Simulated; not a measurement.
# Mn6Ge6Zr, PBE: a self-consistent calculation at fixed positions

Program: an electronic-structure code (development build), plane waves with its own PAW datasets. The cell is disordered. It was generated, and needn't be a real material.

## Input

Lengths are in Å, energies in eV and positions fractional. Keys for the starting density, mixing and convergence are left out.

```yaml
crystal:
  lattice:
    - [6.161846, -0.793345, -0.363128]
    - [-0.200809, 5.919731, 1.047374]
    - [-0.438221, 0.100374, 5.492333]
  atoms:
    - { symbol: Mn, position: [0.969481, 0.82464, 0.216695] }
    - { symbol: Mn, position: [0.433881, 0.244297, 0.577231] }
    - { symbol: Mn, position: [0.816435, 0.445946, 0.745118] }
    - { symbol: Mn, position: [0.595826, 0.756312, 0.498072] }
    - { symbol: Mn, position: [0.036126, 0.849655, 0.680966] }
    - { symbol: Mn, position: [0.112113, 0.186199, 0.921229] }
    - { symbol: Ge, position: [0.66497, 0.071856, 0.156187] }
    - { symbol: Ge, position: [0.363031, 0.843131, 0.985143] }
    - { symbol: Zr, position: [0.602791, 0.500083, 0.136247] }
    - { symbol: Ge, position: [0.302619, 0.555671, 0.741566] }
    - { symbol: Ge, position: [0.235822, 0.542837, 0.315053] }
    - { symbol: Ge, position: [0.92051, 0.251243, 0.43607] }
    - { symbol: Ge, position: [0.738016, 0.031841, 0.768092] }
  symmetry: { detect: false, time_reversal: true }
kpoints:
  mp_grid: { grid: [3, 3, 4], shift: [0.5, 0.5, 0.0] }
magnetization:
  spin_polarized: true
scf:
  occupations: { method: methfessel_paxton, width: 0.0276 }
  lower_state_search: "off"
hamiltonian:
  pseudopotentials: { kind: paw }
  xc: pbe
basis:
  ecutwfc: 420
```

## Result

- Free energy: -53339.9824 eV per cell, -4103.0756 eV per atom (its zero depends on the PAW datasets)
- Energy extrapolated to zero smearing: -53339.9824 eV per cell
- Valence electrons: 186
- k-points at the start of the run: 19
- Spin: collinear
- Total spin moment of the cell: about 5.6 μB

Electrons near each atom are the smooth valence density's integral over a sphere (radii in Å: Mn 1.40, Ge 1.40, Zr 1.40). The spheres may overlap, only waves up to 11 Å⁻¹ are summed, and the values aren't ionic charges. The spin moments are the program's own, from other spheres that don't overlap.

| Atom | Electrons | Spin moment, μB |
|---|---|---|
| Mn 1 | 14.42 | 2.93 |
| Mn 2 | 14.42 | 3.05 |
| Mn 3 | 14.64 | 2.55 |
| Mn 4 | 14.70 | 2.49 |
| Mn 5 | 14.65 | -2.42 |
| Mn 6 | 14.53 | -2.92 |
| Ge 7 | 13.54 | -0.02 |
| Ge 8 | 13.46 | 0.01 |
| Zr 9 | 10.31 | -0.21 |
| Ge 10 | 13.57 | 0.02 |
| Ge 11 | 13.49 | -0.03 |
| Ge 12 | 13.34 | 0.00 |
| Ge 13 | 13.68 | -0.03 |

Long-wave Fourier components of the smooth valence density, as the integral over the cell of the density times exp(-iG·r), in electrons:

| h k l | d, Å | Re | Im |
|---|---|---|---|
| 1 0 0 | 6.097 | 3.40 | 6.79 |
| 0 1 0 | 5.838 | 4.21 | 3.69 |
| 0 0 1 | 5.373 | -6.78 | 16.8 |
| 1 -1 0 | 4.562 | -0.87 | 20.5 |
| 0 1 1 | 4.350 | 23.6 | 3.11 |
| 1 0 -1 | 4.271 | -2.35 | -10.1 |
| 1 1 0 | 3.939 | 19.3 | 13.6 |
| 1 -1 -1 | 3.928 | -12.3 | -3.61 |
| 1 0 1 | 3.827 | 4.73 | -3.91 |
| 0 1 -1 | 3.648 | 5.90 | 1.74 |
| 1 1 1 | 3.250 | 14.5 | -10.0 |
| 1 -1 1 | 3.153 | -1.64 | -1.97 |
| 1 1 -1 | 3.108 | -3.63 | -12.1 |
| 2 0 0 | 3.048 | -1.52 | 0.88 |

This state isn't known to be the ground state.
